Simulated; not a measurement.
# O2HfCr, a composed functional: a self-consistent calculation at fixed positions

Program: an electronic-structure code (development build), plane waves with its own PAW datasets. The cell is a known structure type with other elements put in, then strained and with its atoms displaced. It was generated, and needn't be a real material.

## Input

Lengths are in Å, energies in eV and positions fractional. Keys for the starting density, mixing and convergence are left out.

```yaml
crystal:
  lattice:
    - [3.050353, 0.063598, 0.027649]
    - [-1.470099, 2.660932, -0.058776]
    - [0.00913, -1.881218, 5.108418]
  atoms:
    - { symbol: O, position: [0.227443, 0.444889, 0.726571] }
    - { symbol: O, position: [0.775932, 0.53734, 0.297064] }
    - { symbol: Hf, position: [0.968689, 0.993014, 0.004323] }
    - { symbol: Cr, position: [0.505759, 0.968267, 0.492034], spin: 3.0 }
kpoints:
  mp_grid: { grid: [4, 4, 2], shift: [0, 0, 0] }
magnetization:
  spin_polarized: true
scf:
  occupations: { method: cold, width: 0.046 }
hamiltonian:
  pseudopotentials: { kind: paw }
  xc: { exchange: pbe, correlation: pbe, exx: { coeff: 0.291 } }
basis:
  ecutwfc: 420
```

## Result

The hybrid ran on the mesh above. Its free energy and density were then corrected to a 7×7×4 mesh, by adding the change that a PBE run showed between the two meshes.

- Free energy: -20232.0719 eV per cell, -5058.0180 eV per atom (its zero depends on the PAW datasets)
- Valence electrons: 52
- k-points at the start of the run: 20
- Spin: collinear
- Total spin moment of the cell: about 3.5 μB

Electrons near each atom are the smooth valence density's integral over a sphere (radii in Å: O 0.95, Hf 1.40, Cr 1.40). The spheres may overlap, only waves up to 11 Å⁻¹ are summed, and the values aren't ionic charges. The spin moments are the program's own, from other spheres that don't overlap.

| Atom | Electrons | Spin moment, μB |
|---|---|---|
| O 1 | 5.83 | 0.01 |
| O 2 | 5.87 | 0.02 |
| Hf 3 | 24.30 | -0.30 |
| Cr 4 | 13.88 | 2.82 |

Long-wave Fourier components of the smooth valence density, as its integral over the cell times exp(-iG·r), in electrons:

| h k l | d, Å | Re | Im |
|---|---|---|---|
| 0 0 1 | 5.076 | 7.90 | -1.02 |
| 0 1 -1 | 2.664 | 6.77 | -0.23 |
| 1 0 0 | 2.659 | 8.18 | 3.42 |
| 1 -1 0 | 2.554 | 8.06 | 4.27 |
| 1 0 -1 | 2.546 | 15.5 | 2.18 |
| 0 0 2 | 2.538 | 16.8 | 1.05 |
| 0 1 0 | 2.509 | 15.8 | 1.92 |
| 1 -1 1 | 2.490 | 15.4 | 1.48 |
| 0 1 -2 | 2.233 | 27.7 | 3.47 |
| 1 0 1 | 2.203 | 27.1 | 1.84 |
| 1 -1 -1 | 2.118 | 25.8 | 0.30 |
| 1 0 -2 | 2.021 | 6.97 | 4.24 |
| 1 -1 2 | 2.013 | 7.37 | 1.73 |
| 0 1 1 | 1.983 | 8.52 | -1.53 |

This state isn't known to be the ground state.
